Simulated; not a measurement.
# SnS, r2SCAN: a self-consistent calculation at fixed positions

Program: an electronic-structure code (development build), plane waves with its own PAW datasets. The cell is a known structure type with other elements put in, at an estimated volume. It was generated, and needn't be a real material.

## Input

Lengths are in Å, energies in eV and positions fractional. Keys for the starting density, mixing and convergence are left out.

```yaml
crystal:
  lattice:
    - [0.0, 2.832546, 2.832546]
    - [2.832546, 0.0, 2.832546]
    - [2.832546, 2.832546, 0.0]
  atoms:
    - { symbol: Sn, position: [0.0, 0.0, 0.0] }
    - { symbol: S, position: [0.5, 0.5, 0.5] }
kpoints:
  mp_grid: { grid: [6, 6, 6], shift: [0.0, 0.0, 0.0] }
magnetization:
  spin_polarized: false
scf:
  occupations: { method: fermi_dirac, width: 0.043 }
  lower_state_search: "off"
hamiltonian:
  pseudopotentials: { kind: paw }
  xc: r2scan
basis:
  ecutwfc: 500
```

## Result

- Free energy: -6945.2101 eV per cell, -3472.6051 eV per atom (its zero depends on the PAW datasets)
- Energy extrapolated to zero smearing: -6945.2101 eV per cell
- Valence electrons: 20
- k-points at the start of the run: 16
- Spin: not polarised

Electrons near each atom are the smooth valence density's integral over a sphere (radii in Å: Sn 1.40, S 1.32). The spheres may overlap, only waves up to 11 Å⁻¹ are summed, and the values aren't ionic charges.

| Atom | Electrons |
|---|---|
| Sn 1 | 12.07 |
| S 2 | 5.32 |

Long-wave Fourier components of the smooth valence density, as its integral over the cell times exp(-iG·r), in electrons:

| h k l | d, Å | Re | Im |
|---|---|---|---|
| 0 0 1 | 3.271 | 5.67 | 0.00 |
| 0 1 0 | 3.271 | 5.67 | 0.00 |
| 1 0 0 | 3.271 | 5.67 | 0.00 |
| 1 1 1 | 3.271 | 5.67 | 0.00 |
| 0 1 1 | 2.833 | 10.1 | 0.00 |
| 1 0 1 | 2.833 | 10.1 | 0.00 |
| 1 1 0 | 2.833 | 10.1 | 0.00 |
| 0 1 -1 | 2.003 | 6.02 | 0.00 |
| 1 0 -1 | 2.003 | 6.02 | 0.00 |
| 1 1 2 | 2.003 | 6.02 | 0.00 |
| 1 2 1 | 2.003 | 6.02 | 0.00 |
| 1 -1 0 | 2.003 | 6.02 | 0.00 |
| 2 1 1 | 2.003 | 6.02 | 0.00 |
| 0 1 2 | 1.708 | 3.93 | 0.00 |

This state isn't known to be the ground state.
